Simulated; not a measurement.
# SrHGeGa, a composed functional with spin-orbit coupling: a self-consistent calculation at fixed positions

Program: an electronic-structure code (development build), plane waves with its own PAW datasets. The cell is strained, with displaced atoms. It was generated, and needn't be a real material.

## Input

Lengths are in Å, energies in eV and positions fractional. Keys for the starting density, mixing and convergence are left out.

```yaml
crystal:
  lattice:
    - [4.241421, -0.072272, -0.095126]
    - [-2.1833, 3.69324, 0.072213]
    - [-0.111956, 0.033499, 4.658175]
  atoms:
    - { symbol: Sr, position: [0.003538, 0.970805, 0.028239] }
    - { symbol: H, position: [0.650876, 0.299756, 0.897956] }
    - { symbol: Ge, position: [0.332941, 0.650821, 0.409618] }
    - { symbol: Ga, position: [0.699384, 0.347923, 0.539564] }
kpoints:
  mp_grid: { grid: [3, 3, 2], shift: [0, 0, 0] }
magnetization:
  noncollinear: true
  spin_orbit: true
scf:
  occupations: { method: gaussian, width: 0.0399 }
hamiltonian:
  pseudopotentials: { kind: paw_fr }
  xc:
    exchange: hjs_pbesol
    correlation: pbesol
    exx: { coeff: 0.206, omega: 0.242 }
basis:
  ecutwfc: 420
```

## Result

The hybrid ran on the mesh above. Its free energy and density were then corrected to a 5×5×4 mesh, by adding the change that a PBEsol run showed between the two meshes.

- Free energy: -11539.0948 eV per cell, -2884.7737 eV per atom (its zero depends on the PAW datasets)
- Valence electrons: 38
- k-points at the start of the run: 10
- Spin: spinor wavefunctions, with every site's spin moment under 0.01 μB

Electrons near each atom are the smooth valence density's integral over a sphere (radii in Å: Sr 1.40, H 0.66, Ge 1.40, Ga 1.40). The spheres may overlap, only waves up to 11 Å⁻¹ are summed, and the values aren't ionic charges.

| Atom | Electrons |
|---|---|
| Sr 1 | 8.08 |
| H 2 | 0.68 |
| Ge 3 | 13.14 |
| Ga 4 | 12.27 |

Long-wave Fourier components of the smooth valence density, as its integral over the cell times exp(-iG·r), in electrons:

| h k l | d, Å | Re | Im |
|---|---|---|---|
| 0 0 1 | 4.654 | -13.0 | -4.39 |
| 1 -1 0 | 3.720 | -5.39 | 0.02 |
| 0 1 0 | 3.655 | -6.77 | 0.90 |
| 1 0 0 | 3.613 | -3.35 | 0.62 |
| 1 -1 -1 | 2.975 | 5.90 | -1.52 |
| 1 0 -1 | 2.901 | 17.6 | -1.77 |
| 0 1 1 | 2.893 | 20.2 | 1.66 |
| 0 1 -1 | 2.857 | 7.12 | -0.01 |
| 1 -1 1 | 2.841 | 18.7 | -1.78 |
| 1 0 1 | 2.809 | 3.62 | -0.08 |
| 0 0 2 | 2.327 | 13.4 | 3.14 |
| 1 -2 0 | 2.144 | 17.8 | -2.84 |
| 2 -1 0 | 2.118 | 17.5 | -3.57 |
| 1 1 0 | 2.082 | 17.2 | -0.77 |

This state isn't known to be the ground state.
